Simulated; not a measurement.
# LaRh3B, a composed functional: a self-consistent calculation at fixed positions

Program: an electronic-structure code (development build), plane waves with its own PAW datasets. The cell matches entry 1511210 of the Crystallography Open Database, at 0.991 times its volume per atom.

## Input

Lengths are in Å, energies in eV and positions fractional. Keys for the starting density, mixing and convergence are left out.

```yaml
crystal:
  lattice:
    - [4.243788, 0.0, 0.0]
    - [0.0, 4.243788, 0.0]
    - [0.0, 0.0, 4.243788]
  atoms:
    - { symbol: La, position: [0.0, 0.0, 0.0] }
    - { symbol: Rh, position: [0.0, 0.5, 0.5] }
    - { symbol: Rh, position: [0.5, 0.0, 0.5] }
    - { symbol: Rh, position: [0.5, 0.5, 0.0] }
    - { symbol: B, position: [0.5, 0.5, 0.5] }
kpoints:
  mp_grid: { grid: [3, 3, 3], shift: [0, 0, 0] }
magnetization:
  spin_polarized: false
scf:
  occupations: { method: fermi_dirac }
hamiltonian:
  pseudopotentials: { kind: paw }
  xc: { exchange: pbe, correlation: pbe, exx: { coeff: 0.106 } }
basis:
  ecutwfc: 420
```

## Result

The hybrid ran on the mesh above. Its free energy and density were then corrected to a 4×4×4 mesh, by adding the change that a PBE run showed between the two meshes.

- Free energy: -25621.5283 eV per cell, -5124.3057 eV per atom (its zero depends on the PAW datasets)
- Valence electrons: 65
- k-points at the start of the run: 4
- Spin: not polarised

Electrons near each atom are the smooth valence density's integral over a sphere (radii in Å: La 1.40, Rh 1.40, B 1.15). The spheres may overlap, only waves up to 11 Å⁻¹ are summed, and the values aren't ionic charges.

| Atom | Electrons |
|---|---|
| La 1 | 8.37 |
| Rh 2 | 16.47 |
| Rh 3 | 16.47 |
| Rh 4 | 16.47 |
| B 5 | 3.29 |

Long-wave Fourier components of the smooth valence density, as its integral over the cell times exp(-iG·r), in electrons:

| h k l | d, Å | Re | Im |
|---|---|---|---|
| 0 0 1 | 4.244 | -8.96 | 0.00 |
| 0 1 0 | 4.244 | -8.96 | 0.00 |
| 1 0 0 | 4.244 | -8.96 | 0.00 |
| 0 1 1 | 3.001 | -5.42 | 0.00 |
| 0 1 -1 | 3.001 | -5.42 | 0.00 |
| 1 0 1 | 3.001 | -5.42 | 0.00 |
| 1 0 -1 | 3.001 | -5.42 | 0.00 |
| 1 1 0 | 3.001 | -5.42 | 0.00 |
| 1 -1 0 | 3.001 | -5.42 | 0.00 |
| 1 1 1 | 2.450 | 28.0 | 0.00 |
| 1 1 -1 | 2.450 | 28.0 | 0.00 |
| 1 -1 1 | 2.450 | 28.0 | 0.00 |
| 1 -1 -1 | 2.450 | 28.0 | 0.00 |
| 0 0 2 | 2.122 | 24.1 | 0.00 |

This state isn't known to be the ground state.
